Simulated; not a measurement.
# Rh6CaAs4, a composed functional: a self-consistent calculation at fixed positions

Program: an electronic-structure code (development build), plane waves with its own PAW datasets. The cell is strained, with displaced atoms. It was generated, and needn't be a real material.

## Input

Lengths are in Å, energies in eV and positions fractional. Keys for the starting density, mixing and convergence are left out.

```yaml
crystal:
  lattice:
    - [7.28842, -0.000616, -0.002186]
    - [-3.644743, 6.30963, -0.003289]
    - [-0.00114, -0.002639, 3.803033]
  atoms:
    - { symbol: Rh, position: [0.533063, 0.464599, 0.995372] }
    - { symbol: Rh, position: [0.917621, 0.458852, 0.986952] }
    - { symbol: Rh, position: [0.542696, 0.076401, 0.001983] }
    - { symbol: Ca, position: [0.005853, 0.995028, 0.996545] }
    - { symbol: As, position: [0.805367, 0.188248, 0.490195] }
    - { symbol: As, position: [0.369292, 0.188253, 0.493397] }
    - { symbol: As, position: [0.800979, 0.615965, 0.507106] }
    - { symbol: As, position: [0.329057, 0.667242, 0.010477] }
    - { symbol: Rh, position: [0.191507, 0.792902, 0.502013] }
    - { symbol: Rh, position: [0.599681, 0.808428, 0.499258] }
    - { symbol: Rh, position: [0.199397, 0.4026, 0.509562] }
kpoints:
  mp_grid: { grid: [3, 3, 5], shift: [0.0, 0.0, 0.5] }
magnetization:
  spin_polarized: false
scf:
  occupations: { method: fermi_dirac }
hamiltonian:
  pseudopotentials: { kind: paw }
  xc:
    exchange: { pbe: { weight: 1.0, kappa: 0.611, mu: 0.2497 } }
    correlation: { pbe: 1.0 }
basis:
  ecutwfc: 420
```

## Result

- Free energy: -59808.8786 eV per cell, -5437.1708 eV per atom (its zero depends on the PAW datasets)
- Energy extrapolated to zero smearing: -59808.7814 eV per cell
- Valence electrons: 172
- k-points at the start of the run: 23
- Spin: not polarised

Electrons near each atom are the smooth valence density's integral over a sphere (radii in Å: Rh 1.40, Ca 1.40, As 1.40). The spheres may overlap, only waves up to 11 Å⁻¹ are summed, and the values aren't ionic charges.

| Atom | Electrons |
|---|---|
| Rh 1 | 16.39 |
| Rh 2 | 16.40 |
| Rh 3 | 16.39 |
| Ca 4 | 8.54 |
| As 5 | 14.45 |
| As 6 | 14.37 |
| As 7 | 14.41 |
| As 8 | 14.54 |
| Rh 9 | 16.43 |
| Rh 10 | 16.44 |
| Rh 11 | 16.44 |

Long-wave Fourier components of the smooth valence density, as its integral over the cell times exp(-iG·r), in electrons:

| h k l | d, Å | Re | Im |
|---|---|---|---|
| 1 -1 0 | 6.312 | -17.2 | 2.08 |
| 1 0 0 | 6.311 | -16.7 | -1.57 |
| 0 1 0 | 6.309 | -17.0 | 1.81 |
| 0 0 1 | 3.803 | -16.3 | 0.83 |
| 2 -1 0 | 3.644 | -5.80 | -3.73 |
| 1 -2 0 | 3.643 | -5.56 | 1.06 |
| 1 1 0 | 3.643 | -4.80 | 0.84 |
| 0 1 -1 | 3.259 | -9.09 | -1.87 |
| 1 0 -1 | 3.259 | -9.11 | 2.59 |
| 1 -1 1 | 3.258 | -8.39 | -3.99 |
| 1 -1 -1 | 3.257 | -10.2 | -5.16 |
| 1 0 1 | 3.256 | -9.98 | 5.84 |
| 0 1 1 | 3.255 | -9.41 | -6.26 |
| 2 -2 0 | 3.156 | -0.20 | -11.6 |

This state isn't known to be the ground state.
